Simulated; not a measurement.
# BiAgCs2Br6, a composed functional: a self-consistent calculation at fixed positions

Program: an electronic-structure code (development build), plane waves with its own PAW datasets. The cell is strained, with displaced atoms. It was generated, and needn't be a real material.

## Input

Lengths are in Å, energies in eV and positions fractional. Keys for the starting density, mixing and convergence are left out.

```yaml
crystal:
  lattice:
    - [0.181459, 5.695667, 5.624656]
    - [5.669549, 0.093773, 5.712342]
    - [5.634424, 5.748229, 0.128897]
  atoms:
    - { symbol: Bi, position: [0.995323, 0.996673, 0.011291] }
    - { symbol: Ag, position: [0.508613, 0.502496, 0.487445] }
    - { symbol: Cs, position: [0.282297, 0.246067, 0.214449] }
    - { symbol: Cs, position: [0.740557, 0.763755, 0.767394] }
    - { symbol: Br, position: [0.23683, 0.766263, 0.215021] }
    - { symbol: Br, position: [0.246056, 0.763551, 0.710577] }
    - { symbol: Br, position: [0.743166, 0.270693, 0.736171] }
    - { symbol: Br, position: [0.774091, 0.223091, 0.257838] }
    - { symbol: Br, position: [0.271921, 0.225736, 0.756566] }
    - { symbol: Br, position: [0.725835, 0.771911, 0.254709] }
kpoints:
  mp_grid: { grid: [3, 3, 3], shift: [0.5, 0.0, 0.0] }
magnetization:
  spin_polarized: false
scf:
  occupations: { method: fermi_dirac }
  lower_state_search: "off"
hamiltonian:
  pseudopotentials: { kind: paw }
  xc:
    exchange: { pbe: { weight: 1.0, kappa: 1.264, mu: 0.1897 } }
    correlation: pbesol
basis:
  ecutwfc: 420
```

## Result

- Free energy: -47940.4108 eV per cell, -4794.0411 eV per atom (its zero depends on the PAW datasets)
- Energy extrapolated to zero smearing: -47940.4107 eV per cell
- Valence electrons: 94
- k-points at the start of the run: 14
- Spin: not polarised

Electrons near each atom are the smooth valence density's integral over a sphere (radii in Å: Bi 1.40, Ag 1.40, Cs 1.40, Br 1.40). The spheres may overlap, only waves up to 11 Å⁻¹ are summed, and the values aren't ionic charges.

| Atom | Electrons |
|---|---|
| Bi 1 | 12.74 |
| Ag 2 | 17.91 |
| Cs 3 | 6.69 |
| Cs 4 | 6.69 |
| Br 5 | 6.17 |
| Br 6 | 6.10 |
| Br 7 | 6.10 |
| Br 8 | 6.14 |
| Br 9 | 6.10 |
| Br 10 | 6.12 |

Long-wave Fourier components of the smooth valence density, as its integral over the cell times exp(-iG·r), in electrons:

| h k l | d, Å | Re | Im |
|---|---|---|---|
| 1 1 1 | 6.637 | -6.01 | -0.20 |
| 0 1 0 | 6.492 | -0.79 | 0.55 |
| 0 0 1 | 6.435 | -3.24 | -1.97 |
| 1 0 0 | 6.355 | -6.78 | 1.35 |
| 1 0 1 | 5.673 | 27.0 | -2.18 |
| 1 1 0 | 5.601 | 27.0 | -0.26 |
| 0 1 1 | 5.557 | 27.2 | -1.32 |
| 1 2 1 | 4.023 | 25.5 | -1.88 |
| 1 1 2 | 4.022 | 25.9 | -3.64 |
| 2 1 1 | 3.999 | 25.4 | -2.81 |
| 0 1 -1 | 3.973 | 25.2 | 0.14 |
| 1 -1 0 | 3.920 | 25.0 | -1.50 |
| 1 0 -1 | 3.871 | 24.5 | -1.81 |
| 2 1 2 | 3.454 | -8.81 | -1.75 |

This state isn't known to be the ground state.
